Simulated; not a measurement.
# Cs2Si2K2S8, r2SCAN: a self-consistent calculation at fixed positions

Program: an electronic-structure code (development build), plane waves with its own PAW datasets. The cell is a known structure type with other elements put in, then strained and with its atoms displaced. It was generated, and needn't be a real material.

## Input

Lengths are in Å, energies in eV and positions fractional. Keys for the starting density, mixing and convergence are left out.

```yaml
crystal:
  lattice:
    - [6.462487, 0.017388, 0.169149]
    - [0.01781, 6.701844, 0.019477]
    - [-2.423103, 0.017033, 8.045198]
  atoms:
    - { symbol: Cs, position: [0.268907, 0.207029, 0.441092] }
    - { symbol: Cs, position: [0.745671, 0.70273, 0.569891] }
    - { symbol: Si, position: [0.697745, 0.188542, 0.319822] }
    - { symbol: Si, position: [0.308488, 0.667621, 0.671025] }
    - { symbol: K, position: [0.238872, 0.166792, 0.937649] }
    - { symbol: K, position: [0.765671, 0.679466, 0.051537] }
    - { symbol: S, position: [0.47928, 0.94333, 0.721021] }
    - { symbol: S, position: [0.515014, 0.469822, 0.28408] }
    - { symbol: S, position: [0.520574, 0.453033, 0.72098] }
    - { symbol: S, position: [0.469749, 0.945364, 0.259626] }
    - { symbol: S, position: [0.906952, 0.174991, 0.18277] }
    - { symbol: S, position: [0.100535, 0.669837, 0.847904] }
    - { symbol: S, position: [0.081442, 0.641089, 0.432516] }
    - { symbol: S, position: [0.901633, 0.12928, 0.566092] }
kpoints:
  mp_grid: { grid: [3, 3, 3], shift: [0.5, 0.5, 0.0] }
magnetization:
  spin_polarized: false
scf:
  occupations: { method: fermi_dirac }
  lower_state_search: "off"
hamiltonian:
  pseudopotentials: { kind: paw }
  xc: r2scan
basis:
  ecutwfc: 500
```

## Result

- Free energy: -22987.0771 eV per cell, -1641.9341 eV per atom (its zero depends on the PAW datasets)
- Energy extrapolated to zero smearing: -22986.8850 eV per cell
- Valence electrons: 92
- k-points at the start of the run: 14
- Spin: not polarised

Electrons near each atom are the smooth valence density's integral over a sphere (radii in Å: Cs 1.40, Si 1.40, K 1.40, S 1.32). The spheres may overlap, only waves up to 11 Å⁻¹ are summed, and the values aren't ionic charges.

| Atom | Electrons |
|---|---|
| Cs 1 | 6.85 |
| Cs 2 | 6.85 |
| Si 3 | 4.16 |
| Si 4 | 4.25 |
| K 5 | 7.83 |
| K 6 | 7.83 |
| S 7 | 5.38 |
| S 8 | 5.32 |
| S 9 | 5.58 |
| S 10 | 5.34 |
| S 11 | 5.49 |
| S 12 | 5.29 |
| S 13 | 5.34 |
| S 14 | 5.32 |

Long-wave Fourier components of the smooth valence density, as its integral over the cell times exp(-iG·r), in electrons:

| h k l | d, Å | Re | Im |
|---|---|---|---|
| 0 0 1 | 8.106 | -9.76 | 0.30 |
| 0 1 0 | 6.702 | -0.14 | 1.29 |
| 1 0 0 | 6.237 | -4.85 | -0.17 |
| 1 0 -1 | 5.725 | -4.49 | -0.09 |
| 0 1 1 | 5.179 | -7.29 | -1.19 |
| 0 1 -1 | 5.151 | 8.64 | 3.32 |
| 1 1 0 | 4.581 | -9.77 | -4.35 |
| 1 -1 0 | 4.550 | 10.2 | -4.25 |
| 1 0 1 | 4.413 | 7.79 | -0.99 |
| 1 1 -1 | 4.357 | -3.61 | -4.14 |
| 1 -1 -1 | 4.348 | 1.49 | -5.53 |
| 0 0 2 | 4.053 | 0.52 | 0.17 |
| 1 0 -2 | 3.900 | -2.44 | -1.26 |
| 1 1 1 | 3.699 | -6.62 | -5.54 |

This state isn't known to be the ground state.
